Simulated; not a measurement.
# Fe2N2, PBE: a self-consistent calculation at fixed positions

Program: an electronic-structure code (development build), plane waves with its own PAW datasets. The cell is a known structure type with other elements put in, at an estimated volume. It was generated, and needn't be a real material.

## Input

Lengths are in Å, energies in eV and positions fractional. Keys for the starting density, mixing and convergence are left out.

```yaml
crystal:
  lattice:
    - [1.434874, 2.485275, 0.0]
    - [-1.434874, 2.485275, 0.0]
    - [0.0, 0.0, 4.661988]
  atoms:
    - { symbol: Fe, position: [0.33333, 0.33334, 0.0], spin: 4, spin_axis: [-0.98583, 0.16159, 0.04507] }
    - { symbol: Fe, position: [0.66666, 0.66667, 0.5], spin: 4, spin_axis: [-0.98952, -0.13569, -0.04931] }
    - { symbol: "N", position: [0.33333, 0.33334, 0.385] }
    - { symbol: "N", position: [0.66666, 0.66667, 0.885] }
kpoints:
  mp_grid: { grid: [7, 7, 4], shift: [0.0, 0.0, 0.0] }
magnetization:
  noncollinear: true
  spin_orbit: false
scf:
  occupations: { method: fermi_dirac }
hamiltonian:
  pseudopotentials: { kind: paw }
  xc: pbe
basis:
  ecutwfc: 420
```

## Result

- Free energy: -9728.3797 eV per cell, -2432.0949 eV per atom (its zero depends on the PAW datasets)
- Energy extrapolated to zero smearing: -9728.3446 eV per cell
- Valence electrons: 42
- k-points at the start of the run: 24
- Spin: spinor wavefunctions, with every site's spin moment under 0.01 μB

Electrons near each atom are the smooth valence density's integral over a sphere (radii in Å: Fe 1.40, N 1.02). The spheres may overlap, only waves up to 11 Å⁻¹ are summed, and the values aren't ionic charges.

| Atom | Electrons |
|---|---|
| Fe 1 | 17.90 |
| Fe 2 | 17.90 |
| N 3 | 5.42 |
| N 4 | 5.42 |

Long-wave Fourier components of the smooth valence density, as the integral over the cell of the density times exp(-iG·r), in electrons:

| h k l | d, Å | Re | Im |
|---|---|---|---|
| 0 1 0 | 2.485 | -13.0 | 0.00 |
| 1 0 0 | 2.485 | -13.0 | 0.00 |
| 1 1 0 | 2.485 | -13.0 | 0.00 |
| 0 0 2 | 2.331 | 19.9 | 5.25 |
| 0 1 1 | 2.193 | -2.78 | -12.7 |
| 0 1 -1 | 2.193 | 2.78 | -12.7 |
| 1 0 1 | 2.193 | -2.78 | -12.7 |
| 1 0 -1 | 2.193 | 2.78 | -12.7 |
| 1 1 1 | 2.193 | 2.78 | 12.7 |
| 1 1 -1 | 2.193 | -2.78 | 12.7 |
| 0 1 2 | 1.700 | -7.26 | -1.44 |
| 0 1 -2 | 1.700 | -7.26 | 1.44 |
| 1 0 2 | 1.700 | -7.26 | -1.44 |
| 1 0 -2 | 1.700 | -7.26 | 1.44 |

This state isn't known to be the ground state.
